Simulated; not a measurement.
# Sn2S2Ni3, r2SCAN +U: a self-consistent calculation at fixed positions

Program: an electronic-structure code (development build), plane waves with its own PAW datasets. The cell matches entry 1524229 of the Crystallography Open Database, at 0.993 times its volume per atom.

## Input

Lengths are in Å, energies in eV and positions fractional. Keys for the starting density, mixing and convergence are left out.

```yaml
crystal:
  lattice:
    - [5.39115548, 0.0, 0.0]
    - [2.6399802, 4.70054088, 0.0]
    - [2.6399802, 1.54514866, 4.43932323]
  atoms:
    - { symbol: Sn, position: [0.5, 0.5, 0.5] }
    - { symbol: S, position: [0.215, 0.215, 0.215] }
    - { symbol: S, position: [0.785, 0.785, 0.785] }
    - { symbol: Sn, position: [0.0, 0.0, 0.0] }
    - { symbol: Ni, position: [0.0, 0.5, 0.5], spin: 2.0 }
    - { symbol: Ni, position: [0.5, 0.0, 0.5], spin: -2.0 }
    - { symbol: Ni, position: [0.5, 0.5, 0.0], spin: 2.0 }
kpoints:
  mp_grid: { grid: [4, 4, 4], shift: [0.5, 0.5, 0.5] }
magnetization:
  spin_polarized: true
scf:
  occupations: { method: fermi_dirac }
hamiltonian:
  pseudopotentials: { kind: paw }
  xc: r2scan
  hubbard: { projectors: atomic, sites: [{ species: Ni, l: d, u_eff: 4.05 }] }
basis:
  ecutwfc: 500
```

## Result

- Free energy: -31423.2182 eV per cell, -4489.0312 eV per atom (its zero depends on the PAW datasets)
- Energy extrapolated to zero smearing: -31423.1726 eV per cell
- Valence electrons: 94
- k-points at the start of the run: 20
- Spin: collinear
- Total spin moment of the cell: about 0.0 μB

Electrons near each atom are the smooth valence density's integral over a sphere (radii in Å: Sn 1.40, S 1.32, Ni 1.38). The spheres may overlap, only waves up to 11 Å⁻¹ are summed, and the values aren't ionic charges. The spin moments are the program's own, from other spheres that don't overlap.

| Atom | Electrons | Spin moment, μB |
|---|---|---|
| Sn 1 | 12.22 | 0.00 |
| S 2 | 5.52 | 0.00 |
| S 3 | 5.52 | 0.00 |
| Sn 4 | 12.22 | 0.00 |
| Ni 5 | 18.08 | 0.03 |
| Ni 6 | 18.08 | -0.06 |
| Ni 7 | 18.08 | 0.03 |

Long-wave Fourier components of the smooth valence density, as its integral over the cell times exp(-iG·r), in electrons:

| h k l | d, Å | Re | Im |
|---|---|---|---|
| 0 1 0 | 4.439 | -13.9 | 0.00 |
| 0 0 1 | 4.439 | -13.9 | 0.00 |
| 1 0 0 | 4.439 | -13.9 | 0.00 |
| 1 1 1 | 4.379 | 42.1 | 0.00 |
| 1 0 1 | 3.831 | -2.20 | 0.00 |
| 0 1 1 | 3.831 | -2.20 | 0.00 |
| 1 1 0 | 3.831 | -2.20 | 0.00 |
| 0 1 -1 | 2.723 | 6.08 | 0.00 |
| 1 -1 0 | 2.723 | 6.08 | 0.00 |
| 1 0 -1 | 2.723 | 6.08 | 0.00 |
| 1 2 1 | 2.695 | 4.40 | 0.00 |
| 1 1 2 | 2.695 | 4.40 | 0.00 |
| 2 1 1 | 2.695 | 4.40 | 0.00 |
| 1 -1 1 | 2.321 | 36.0 | 0.00 |

This state isn't known to be the ground state.
